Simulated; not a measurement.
# MnV, a composed functional: a self-consistent calculation at fixed positions

Program: an electronic-structure code (development build), plane waves with its own PAW datasets. The cell is a slab in vacuum. It was generated, and needn't be a real material.

## Input

Lengths are in Å, energies in eV and positions fractional. Keys for the starting density, mixing and convergence are left out.

```yaml
crystal:
  lattice:
    - [2.921048, 0.0, 0.0]
    - [-0.035035, -2.832966, 0.0]
    - [0.0, 0.0, 18.36366364]
  atoms:
    - { symbol: Mn, position: [0.02902, 0.958019, 0.5371294] }
    - { symbol: V, position: [0.511335, 0.533873, 0.4628706] }
kpoints:
  mp_grid: { grid: [6, 6, 1], shift: [0.0, 0.0, 0.0] }
magnetization:
  spin_polarized: false
scf:
  occupations: { method: fermi_dirac }
  lower_state_search: "off"
hamiltonian:
  pseudopotentials: { kind: paw }
  xc: { exchange: slater, correlation: lyp }
efield:
  axis: 3
  dipole_correction: true
basis:
  ecutwfc: 420
```

## Result

- Free energy: -6648.7911 eV per cell, -3324.3956 eV per atom (its zero depends on the PAW datasets)
- Energy extrapolated to zero smearing: -6648.7287 eV per cell
- Valence electrons: 28
- k-points at the start of the run: 20
- Spin: not polarised

Electrons near each atom are the smooth valence density's integral over a sphere (radii in Å: Mn 1.40, V 1.40). The spheres may overlap, only waves up to 11 Å⁻¹ are summed, and the values aren't ionic charges.

| Atom | Electrons |
|---|---|
| Mn 1 | 14.58 |
| V 2 | 12.25 |

Long-wave Fourier components of the smooth valence density, as its integral over the cell times exp(-iG·r), in electrons:

| h k l | d, Å | Re | Im |
|---|---|---|---|
| 0 0 1 | 18.364 | -26.9 | 0.47 |
| 0 0 2 | 9.182 | 23.8 | -0.94 |
| 0 0 3 | 6.121 | -19.3 | 1.38 |
| 0 0 4 | 4.591 | 14.0 | -1.74 |
| 0 0 5 | 3.673 | -8.65 | 1.96 |
| 0 0 6 | 3.061 | 3.62 | -2.04 |
| 1 0 0 | 2.921 | 1.93 | -1.28 |
| 1 0 1 | 2.885 | -1.33 | 5.26 |
| 1 0 -1 | 2.885 | -2.42 | -2.79 |
| 0 1 0 | 2.833 | 1.89 | 4.31 |
| 0 1 1 | 2.800 | -2.04 | -0.30 |
| 0 1 -1 | 2.800 | -1.62 | -8.03 |
| 1 0 2 | 2.783 | 0.68 | -8.79 |
| 1 0 -2 | 2.783 | 2.74 | 6.55 |

This state isn't known to be the ground state.
